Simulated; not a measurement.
# Sn4Mg8, r2SCAN: a self-consistent calculation at fixed positions

Program: an electronic-structure code (development build), plane waves with its own PAW datasets. The cell is strained, with displaced atoms. It was generated, and needn't be a real material.

## Input

Lengths are in Å, energies in eV and positions fractional. Keys for the starting density, mixing and convergence are left out.

```yaml
crystal:
  lattice:
    - [-3.337571, 6.656518, 3.301592]
    - [3.346062, -3.203873, 6.362903]
    - [3.368645, 3.320328, 0.046936]
  atoms:
    - { symbol: Sn, position: [0.000273, 0.995926, 0.034162] }
    - { symbol: Sn, position: [0.999861, 0.503876, 0.502829] }
    - { symbol: Sn, position: [0.466366, 0.753299, 0.737243] }
    - { symbol: Sn, position: [0.524409, 0.23889, 0.300534] }
    - { symbol: Mg, position: [0.101016, 0.192395, 0.462396] }
    - { symbol: Mg, position: [0.123852, 0.727752, 0.945104] }
    - { symbol: Mg, position: [0.635882, 0.943333, 0.144769] }
    - { symbol: Mg, position: [0.660117, 0.443123, 0.665561] }
    - { symbol: Mg, position: [0.381698, 0.573908, 0.317514] }
    - { symbol: Mg, position: [0.371959, 0.054285, 0.773195] }
    - { symbol: Mg, position: [0.830973, 0.305596, 0.068419] }
    - { symbol: Mg, position: [0.899786, 0.817793, 0.569466] }
kpoints:
  mp_grid: { grid: [3, 3, 4], shift: [0.0, 0.5, 0.0] }
magnetization:
  spin_polarized: false
scf:
  occupations: { method: fermi_dirac, width: 0.0598 }
  lower_state_search: "off"
hamiltonian:
  pseudopotentials: { kind: paw }
  xc: r2scan
basis:
  ecutwfc: 500
```

## Result

- Free energy: -39565.7570 eV per cell, -3297.1464 eV per atom (its zero depends on the PAW datasets)
- Energy extrapolated to zero smearing: -39565.7557 eV per cell
- Valence electrons: 136
- k-points at the start of the run: 19
- Spin: not polarised

Electrons near each atom are the smooth valence density's integral over a sphere (radii in Å: Sn 1.40, Mg 1.40). The spheres may overlap, only waves up to 11 Å⁻¹ are summed, and the values aren't ionic charges.

| Atom | Electrons |
|---|---|
| Sn 1 | 12.63 |
| Sn 2 | 12.57 |
| Sn 3 | 12.58 |
| Sn 4 | 12.66 |
| Mg 5 | 8.89 |
| Mg 6 | 9.10 |
| Mg 7 | 8.95 |
| Mg 8 | 8.97 |
| Mg 9 | 8.89 |
| Mg 10 | 9.07 |
| Mg 11 | 9.10 |
| Mg 12 | 8.97 |

Long-wave Fourier components of the smooth valence density, as the integral over the cell of the density times exp(-iG·r), in electrons:

| h k l | d, Å | Re | Im |
|---|---|---|---|
| 0 1 0 | 7.718 | 4.22 | 1.95 |
| 1 0 0 | 7.657 | 2.15 | 2.68 |
| 1 -1 0 | 6.056 | -8.02 | -4.39 |
| 1 1 0 | 4.973 | 9.56 | -1.27 |
| 1 0 1 | 4.518 | 6.64 | 2.19 |
| 0 0 1 | 4.518 | -6.03 | 0.55 |
| 0 1 1 | 4.044 | 3.13 | 5.17 |
| 1 -1 1 | 3.958 | 2.95 | 0.43 |
| 0 2 0 | 3.859 | -1.85 | 1.74 |
| 1 1 1 | 3.843 | 42.4 | -3.03 |
| 2 0 0 | 3.828 | 35.0 | 0.65 |
| 0 1 -1 | 3.768 | 41.4 | 4.52 |
| 1 -2 0 | 3.752 | 35.0 | -1.46 |
| 2 -1 0 | 3.731 | 12.7 | -6.45 |

This state isn't known to be the ground state.
